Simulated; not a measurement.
# Cd13Au, r2SCAN: a self-consistent calculation at fixed positions

Program: an electronic-structure code (development build), plane waves with its own PAW datasets. The cell is a known structure type with other elements put in, at an estimated volume. It was generated, and needn't be a real material.

## Input

Lengths are in Å, energies in eV and positions fractional. Keys for the starting density, mixing and convergence are left out.

```yaml
crystal:
  lattice:
    - [4.266414, 4.462596, 4.738199]
    - [4.266414, -4.462596, 4.738199]
    - [3.600395, 0.0, -4.738199]
  atoms:
    - { symbol: Cd, position: [0.0, 0.0, 0.0] }
    - { symbol: Au, position: [0.0, 0.0, 0.5] }
    - { symbol: Cd, position: [0.61406, 0.61406, 0.93392] }
    - { symbol: Cd, position: [0.38594, 0.38594, 0.06608] }
    - { symbol: Cd, position: [0.22002, 0.22002, 0.37074] }
    - { symbol: Cd, position: [0.77998, 0.77998, 0.62926] }
    - { symbol: Cd, position: [0.37112, 0.78158, 0.3187] }
    - { symbol: Cd, position: [0.21842, 0.62888, 0.6813] }
    - { symbol: Cd, position: [0.62888, 0.21842, 0.6813] }
    - { symbol: Cd, position: [0.78158, 0.37112, 0.3187] }
    - { symbol: Cd, position: [0.3544, 0.9965, 0.8023] }
    - { symbol: Cd, position: [0.0035, 0.6456, 0.1977] }
    - { symbol: Cd, position: [0.6456, 0.0035, 0.1977] }
    - { symbol: Cd, position: [0.9965, 0.3544, 0.8023] }
kpoints:
  mp_grid: { grid: [3, 3, 3], shift: [0.5, 0.5, 0.0] }
magnetization:
  spin_polarized: false
scf:
  occupations: { method: fermi_dirac, width: 0.0135 }
  lower_state_search: "off"
hamiltonian:
  pseudopotentials: { kind: paw }
  xc: r2scan
basis:
  ecutwfc: 500
```

## Result

- Free energy: -120649.2021 eV per cell, -8617.8001 eV per atom (its zero depends on the PAW datasets)
- Energy extrapolated to zero smearing: -120649.2006 eV per cell
- Valence electrons: 279
- k-points at the start of the run: 10
- Spin: not polarised

Electrons near each atom are the smooth valence density's integral over a sphere (radii in Å: Cd 1.40, Au 1.40). The spheres may overlap, only waves up to 11 Å⁻¹ are summed, and the values aren't ionic charges.

| Atom | Electrons |
|---|---|
| Cd 1 | 18.68 |
| Au 2 | 17.81 |
| Cd 3 | 18.68 |
| Cd 4 | 18.68 |
| Cd 5 | 18.64 |
| Cd 6 | 18.64 |
| Cd 7 | 18.64 |
| Cd 8 | 18.64 |
| Cd 9 | 18.64 |
| Cd 10 | 18.64 |
| Cd 11 | 18.66 |
| Cd 12 | 18.66 |
| Cd 13 | 18.66 |
| Cd 14 | 18.66 |

Long-wave Fourier components of the smooth valence density, as its integral over the cell times exp(-iG·r), in electrons:

| h k l | d, Å | Re | Im |
|---|---|---|---|
| 0 1 0 | 7.269 | 11.1 | 0.00 |
| 1 0 0 | 7.269 | 11.1 | 0.00 |
| 1 1 0 | 6.264 | 5.00 | 0.00 |
| 0 0 1 | 5.846 | 2.45 | 0.00 |
| 0 1 -1 | 4.818 | -14.6 | 0.00 |
| 1 0 -1 | 4.818 | -14.6 | 0.00 |
| 1 1 -1 | 4.738 | -7.73 | 0.00 |
| 1 -1 0 | 4.463 | 0.50 | 0.00 |
| 0 1 1 | 4.332 | -15.0 | 0.00 |
| 1 0 1 | 4.332 | -15.0 | 0.00 |
| 1 1 1 | 3.924 | 3.65 | 0.00 |
| 1 2 0 | 3.782 | 1.31 | 0.00 |
| 2 1 0 | 3.782 | 1.31 | 0.00 |
| 0 2 0 | 3.635 | -2.05 | 0.00 |

This state isn't known to be the ground state.
